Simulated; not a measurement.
# Pd2YbSi2, a composed functional: a self-consistent calculation at fixed positions

Program: an electronic-structure code (development build), plane waves with its own PAW datasets. The cell matches entry 1539165 of the Crystallography Open Database, at 0.968 times its volume per atom.

## Input

Lengths are in Å, energies in eV and positions fractional. Keys for the starting density, mixing and convergence are left out.

```yaml
crystal:
  lattice:
    - [-2.02306365, 2.02306365, 4.87414894]
    - [2.02306365, -2.02306365, 4.87414894]
    - [2.02306365, 2.02306365, -4.87414894]
  atoms:
    - { symbol: Pd, position: [0.75, 0.25, 0.5], spin: 1.0 }
    - { symbol: Pd, position: [0.25, 0.75, 0.5], spin: 1.0 }
    - { symbol: Yb, position: [0.0, 0.0, 0.0], spin: 1.0 }
    - { symbol: Si, position: [0.375, 0.375, 0.0] }
    - { symbol: Si, position: [0.625, 0.625, 0.0] }
kpoints:
  mp_grid: { grid: [3, 3, 4], shift: [0, 0, 0] }
magnetization:
  spin_polarized: true
scf:
  occupations: { method: fermi_dirac, width: 0.1307 }
hamiltonian:
  pseudopotentials: { kind: paw }
  xc:
    exchange: pbe
    correlation: pbe
    exx: { coeff: 0.109, omega: 0.169 }
basis:
  ecutwfc: 420
```

## Result

The hybrid ran on the mesh above. Its free energy and density were then corrected to a 5×5×6 mesh, by adding the change that a PBE run showed between the two meshes.

- Free energy: -29018.2127 eV per cell, -5803.6425 eV per atom (its zero depends on the PAW datasets)
- Valence electrons: 68
- k-points at the start of the run: 14
- Spin: collinear, with every site's spin moment under 0.01 μB

Electrons near each atom are the smooth valence density's integral over a sphere (radii in Å: Pd 1.40, Yb 1.40, Si 1.40). The spheres may overlap, only waves up to 11 Å⁻¹ are summed, and the values aren't ionic charges.

| Atom | Electrons |
|---|---|
| Pd 1 | 17.80 |
| Pd 2 | 17.80 |
| Yb 3 | 22.11 |
| Si 4 | 3.92 |
| Si 5 | 3.92 |

Long-wave Fourier components of the smooth valence density, as its integral over the cell times exp(-iG·r), in electrons:

| h k l | d, Å | Re | Im |
|---|---|---|---|
| 1 1 -1 | 4.874 | -9.86 | 0.00 |
| 0 1 0 | 3.737 | 15.9 | 0.00 |
| 0 1 -1 | 3.737 | 15.9 | 0.00 |
| 1 0 0 | 3.737 | 15.9 | 0.00 |
| 1 0 -1 | 3.737 | 15.9 | 0.00 |
| 0 0 1 | 2.861 | -4.59 | 0.00 |
| 1 -1 0 | 2.861 | -4.60 | 0.00 |
| 1 2 -2 | 2.534 | 15.5 | 0.00 |
| 1 2 -1 | 2.534 | 15.5 | 0.00 |
| 2 1 -2 | 2.534 | 15.5 | 0.00 |
| 2 1 -1 | 2.534 | 15.5 | 0.00 |
| 0 2 -1 | 2.467 | 33.8 | 0.00 |
| 1 1 0 | 2.467 | 33.8 | 0.00 |
| 1 1 -2 | 2.467 | 33.8 | 0.00 |

This state isn't known to be the ground state.
